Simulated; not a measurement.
# Na4HgP2H, PBE: a self-consistent calculation at fixed positions

Program: an electronic-structure code (development build), plane waves with its own PAW datasets. The cell is a crystal's, with a point defect. It was generated, and needn't be a real material. It carries a charge of +1 e.

## Input

Lengths are in Å, energies in eV and positions fractional. Keys for the starting density, mixing and convergence are left out.

```yaml
crystal:
  lattice:
    - [5.160323, 0.001766, 0.007406]
    - [-2.578632, 4.472347, 0.007422]
    - [0.011525, -2.960391, 8.724658]
  atoms:
    - { symbol: Na, position: [0.184234, 0.404127, 0.630566] }
    - { symbol: Na, position: [0.771161, 0.55844, 0.371821] }
    - { symbol: Hg, position: [0.96081, 0.968444, 0.979782] }
    - { symbol: P, position: [0.035369, 0.174276, 0.285721] }
    - { symbol: P, position: [0.93429, 0.834819, 0.726168] }
    - { symbol: Na, position: [0.376902, 0.775695, 0.191185] }
    - { symbol: Na, position: [0.604817, 0.212968, 0.787248] }
    - { symbol: H, position: [0.72731, 0.233509, 0.092595] }
kpoints:
  mp_grid: { grid: [4, 4, 2], shift: [0.0, 0.5, 0.0] }
magnetization:
  spin_polarized: false
scf:
  occupations: { method: fermi_dirac }
  lower_state_search: "off"
hamiltonian:
  pseudopotentials: { kind: paw }
  xc: pbe
total_charge: 1
basis:
  ecutwfc: 420
```

## Result

- Free energy: -21290.3548 eV per cell, -2661.2944 eV per atom (its zero depends on the PAW datasets)
- Energy extrapolated to zero smearing: -21290.2819 eV per cell
- Valence electrons: 66
- k-points at the start of the run: 16
- Spin: not polarised

Electrons near each atom are the smooth valence density's integral over a sphere (radii in Å: Na 1.40, Hg 1.40, P 1.39, H 0.66). The spheres may overlap, only waves up to 11 Å⁻¹ are summed, and the values aren't ionic charges.

| Atom | Electrons |
|---|---|
| Na 1 | 8.21 |
| Na 2 | 8.20 |
| Hg 3 | 18.67 |
| P 4 | 4.10 |
| P 5 | 4.49 |
| Na 6 | 8.19 |
| Na 7 | 8.22 |
| H 8 | 0.49 |

Long-wave Fourier components of the smooth valence density, as the integral over the cell of the density times exp(-iG·r), in electrons:

| h k l | d, Å | Re | Im |
|---|---|---|---|
| 0 0 1 | 8.732 | 11.1 | 2.38 |
| 1 0 0 | 4.411 | 14.0 | 5.25 |
| 0 1 -1 | 4.406 | 12.1 | 1.37 |
| 1 -1 0 | 4.405 | 10.9 | 1.10 |
| 0 0 2 | 4.366 | -3.66 | 1.93 |
| 0 1 0 | 4.240 | 8.06 | 0.79 |
| 1 -1 1 | 4.229 | 10.3 | 3.61 |
| 1 0 -1 | 4.225 | 8.53 | 0.46 |
| 1 0 1 | 3.701 | 6.50 | 5.28 |
| 1 -1 -1 | 3.691 | 6.01 | -1.59 |
| 0 1 -2 | 3.685 | 8.25 | 0.77 |
| 0 1 1 | 3.410 | 35.4 | 6.95 |
| 1 -1 2 | 3.400 | 35.6 | 6.74 |
| 1 0 -2 | 3.393 | 35.4 | 0.27 |

This state isn't known to be the ground state.
